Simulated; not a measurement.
# F6KAgCs2, PBE0: a self-consistent calculation at fixed positions

Program: an electronic-structure code (development build), plane waves with its own PAW datasets. The cell matches entry 1509285 of the Crystallography Open Database, at 1.035 times its volume per atom.

## Input

Lengths are in Å, energies in eV and positions fractional. Keys for the starting density, mixing and convergence are left out.

```yaml
crystal:
  lattice:
    - [0.0, 4.640143, 4.640143]
    - [4.640143, 0.0, 4.640143]
    - [4.640143, 4.640143, 0.0]
  atoms:
    - { symbol: F, position: [0.77, 0.23, 0.23] }
    - { symbol: F, position: [0.23, 0.77, 0.23] }
    - { symbol: F, position: [0.23, 0.77, 0.77] }
    - { symbol: F, position: [0.77, 0.23, 0.77] }
    - { symbol: F, position: [0.23, 0.23, 0.77] }
    - { symbol: F, position: [0.77, 0.77, 0.23] }
    - { symbol: K, position: [0.5, 0.5, 0.5] }
    - { symbol: Ag, position: [0.0, 0.0, 0.0] }
    - { symbol: Cs, position: [0.25, 0.25, 0.25] }
    - { symbol: Cs, position: [0.75, 0.75, 0.75] }
kpoints:
  mp_grid: { grid: [2, 2, 2], shift: [0, 0, 0] }
magnetization:
  spin_polarized: false
scf:
  occupations: { method: fermi_dirac }
hamiltonian:
  pseudopotentials: { kind: paw }
  xc: pbe0
basis:
  ecutwfc: 420
```

## Result

The hybrid ran on the mesh above. Its free energy and density were then corrected to a 4×4×4 mesh, by adding the change that a PBE run showed between the two meshes.

- Free energy: -25333.8415 eV per cell, -2533.3841 eV per atom (its zero depends on the PAW datasets)
- Valence electrons: 88
- k-points at the start of the run: 3
- Spin: not polarised

Electrons near each atom are the smooth valence density's integral over a sphere (radii in Å: F 0.96, K 1.40, Ag 1.40, Cs 1.40). The spheres may overlap, only waves up to 11 Å⁻¹ are summed, and the values aren't ionic charges.

| Atom | Electrons |
|---|---|
| F 1 | 6.67 |
| F 2 | 6.67 |
| F 3 | 6.67 |
| F 4 | 6.67 |
| F 5 | 6.67 |
| F 6 | 6.67 |
| K 7 | 7.92 |
| Ag 8 | 17.94 |
| Cs 9 | 6.69 |
| Cs 10 | 6.69 |

Long-wave Fourier components of the smooth valence density, as its integral over the cell times exp(-iG·r), in electrons:

| h k l | d, Å | Re | Im |
|---|---|---|---|
| 0 0 1 | 5.358 | 14.0 | 0.00 |
| 0 1 0 | 5.358 | 14.0 | 0.00 |
| 1 0 0 | 5.358 | 14.0 | 0.00 |
| 1 1 1 | 5.358 | 14.0 | 0.00 |
| 0 1 1 | 4.640 | 24.6 | 0.00 |
| 1 0 1 | 4.640 | 24.6 | 0.00 |
| 1 1 0 | 4.640 | 24.6 | 0.00 |
| 1 2 1 | 3.281 | 14.9 | 0.00 |
| 2 1 1 | 3.281 | 14.9 | 0.00 |
| 0 1 -1 | 3.281 | 14.9 | 0.00 |
| 1 0 -1 | 3.281 | 14.9 | 0.00 |
| 1 1 2 | 3.281 | 14.9 | 0.00 |
| 1 -1 0 | 3.281 | 14.9 | 0.00 |
| 0 1 2 | 2.798 | 5.81 | 0.00 |

This state isn't known to be the ground state.
